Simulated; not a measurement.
# SnF2N2H4, r2SCAN: a self-consistent calculation at fixed positions

Program: an electronic-structure code (development build), plane waves with its own PAW datasets. The cell is strained, with displaced atoms. It was generated, and needn't be a real material.

## Input

Lengths are in Å, energies in eV and positions fractional. Keys for the starting density, mixing and convergence are left out.

```yaml
crystal:
  lattice:
    - [-0.009892, 3.180454, 0.018978]
    - [5.262305, -1.606507, -0.021978]
    - [1.353723, -0.032504, -4.738497]
  atoms:
    - { symbol: Sn, position: [0.001742, 0.997513, 0.003118] }
    - { symbol: F, position: [0.879525, 0.75344, 0.75224] }
    - { symbol: F, position: [0.115631, 0.239798, 0.244952] }
    - { symbol: "N", position: [0.598745, 0.215992, 0.767812] }
    - { symbol: "N", position: [0.385109, 0.786959, 0.228796] }
    - { symbol: H, position: [0.612474, 0.213557, 0.564958] }
    - { symbol: H, position: [0.378644, 0.778659, 0.432818] }
    - { symbol: H, position: [0.691981, 0.39601, 0.781975] }
    - { symbol: H, position: [0.299377, 0.593428, 0.221974] }
kpoints:
  mp_grid: { grid: [6, 4, 4], shift: [0.0, 0.0, 0.0] }
magnetization:
  spin_polarized: false
scf:
  occupations: { method: tetrahedron }
  lower_state_search: "off"
hamiltonian:
  pseudopotentials: { kind: paw }
  xc: r2scan
basis:
  ecutwfc: 500
```

## Result

- Free energy: -8495.1365 eV per cell, -943.9041 eV per atom (its zero depends on the PAW datasets)
- Valence electrons: 42
- k-points at the start of the run: 52
- Spin: not polarised

Electrons near each atom are the smooth valence density's integral over a sphere (radii in Å: Sn 1.40, F 0.96, N 1.02, H 0.66). The spheres may overlap, only waves up to 11 Å⁻¹ are summed, and the values aren't ionic charges.

| Atom | Electrons |
|---|---|
| Sn 1 | 12.86 |
| F 2 | 6.76 |
| F 3 | 6.77 |
| N 4 | 5.50 |
| N 5 | 5.48 |
| H 6 | 0.97 |
| H 7 | 0.99 |
| H 8 | 1.05 |
| H 9 | 0.93 |

Long-wave Fourier components of the smooth valence density, as its integral over the cell times exp(-iG·r), in electrons:

| h k l | d, Å | Re | Im |
|---|---|---|---|
| 0 1 0 | 5.052 | 12.6 | 0.13 |
| 0 0 1 | 4.735 | 11.0 | -0.18 |
| 0 1 1 | 4.061 | 6.72 | -0.38 |
| 0 1 -1 | 3.058 | 11.1 | 0.52 |
| 1 -1 0 | 3.036 | 9.27 | -0.60 |
| 1 0 0 | 3.031 | 9.60 | -0.27 |
| 1 -1 -1 | 2.673 | -4.92 | -0.17 |
| 1 0 1 | 2.640 | -4.58 | -0.66 |
| 0 2 1 | 2.540 | 8.06 | 0.01 |
| 0 2 0 | 2.526 | -8.99 | -0.13 |
| 1 0 -1 | 2.474 | 18.2 | 0.29 |
| 1 -1 1 | 2.452 | 18.4 | -0.08 |
| 0 1 2 | 2.416 | 6.30 | -0.20 |
| 0 0 2 | 2.368 | -8.59 | -0.50 |

This state isn't known to be the ground state.
